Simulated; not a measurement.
# I, B3LYP: a self-consistent calculation at fixed positions

Program: an electronic-structure code (development build), plane waves with its own PAW datasets. The system is an isolated atom, molecule or cluster in a periodic box.

## Input

Lengths are in Å, energies in eV and positions fractional. Keys for the starting density, mixing and convergence are left out.

```yaml
crystal:
  lattice:
    - [8.524672, 0.0, 0.0]
    - [0.0, 8.524672, 0.0]
    - [0.0, 0.0, 8.524672]
  atoms:
    - { symbol: I, position: [0.5, 0.5, 0.5], spin: 1.0 }
kpoints:
  mp_grid: { grid: [1, 1, 1], shift: [0, 0, 0] }
magnetization:
  spin_polarized: true
scf:
  occupations: { method: fermi_dirac }
hamiltonian:
  pseudopotentials: { kind: paw }
  xc: b3lyp
basis:
  ecutwfc: 420
```

## Result

- Free energy: -7527.3828 eV per cell, -7527.3828 eV per atom (its zero depends on the PAW datasets)
- Energy extrapolated to zero smearing: -7527.3826 eV per cell
- Valence electrons: 17
- k-points at the start of the run: 1
- Spin: collinear
- Total spin moment of the cell: about 1.0 μB

Electrons near each atom are the smooth valence density's integral over a sphere (radii in Å: I 1.40). The spheres may overlap, only waves up to 11 Å⁻¹ are summed, and the values aren't ionic charges. The spin moments are the program's own, from other spheres that don't overlap.

| Atom | Electrons | Spin moment, μB |
|---|---|---|
| I 1 | 14.88 | 1.00 |

Long-wave Fourier components of the smooth valence density, as its integral over the cell times exp(-iG·r), in electrons:

| h k l | d, Å | Re | Im |
|---|---|---|---|
| 0 0 1 | 8.525 | -15.7 | 0.00 |
| 0 1 0 | 8.525 | -15.7 | 0.00 |
| 1 0 0 | 8.525 | -15.7 | 0.00 |
| 0 1 1 | 6.028 | 14.5 | 0.00 |
| 0 1 -1 | 6.028 | 14.7 | 0.00 |
| 1 0 1 | 6.028 | 14.7 | 0.00 |
| 1 0 -1 | 6.028 | 14.5 | 0.00 |
| 1 1 0 | 6.028 | 14.5 | 0.00 |
| 1 -1 0 | 6.028 | 14.7 | 0.00 |
| 1 1 1 | 4.922 | -13.5 | 0.00 |
| 1 1 -1 | 4.922 | -13.5 | 0.00 |
| 1 -1 1 | 4.922 | -13.9 | 0.00 |
| 1 -1 -1 | 4.922 | -13.5 | 0.00 |
| 0 0 2 | 4.262 | 12.8 | 0.00 |

This state isn't known to be the ground state.
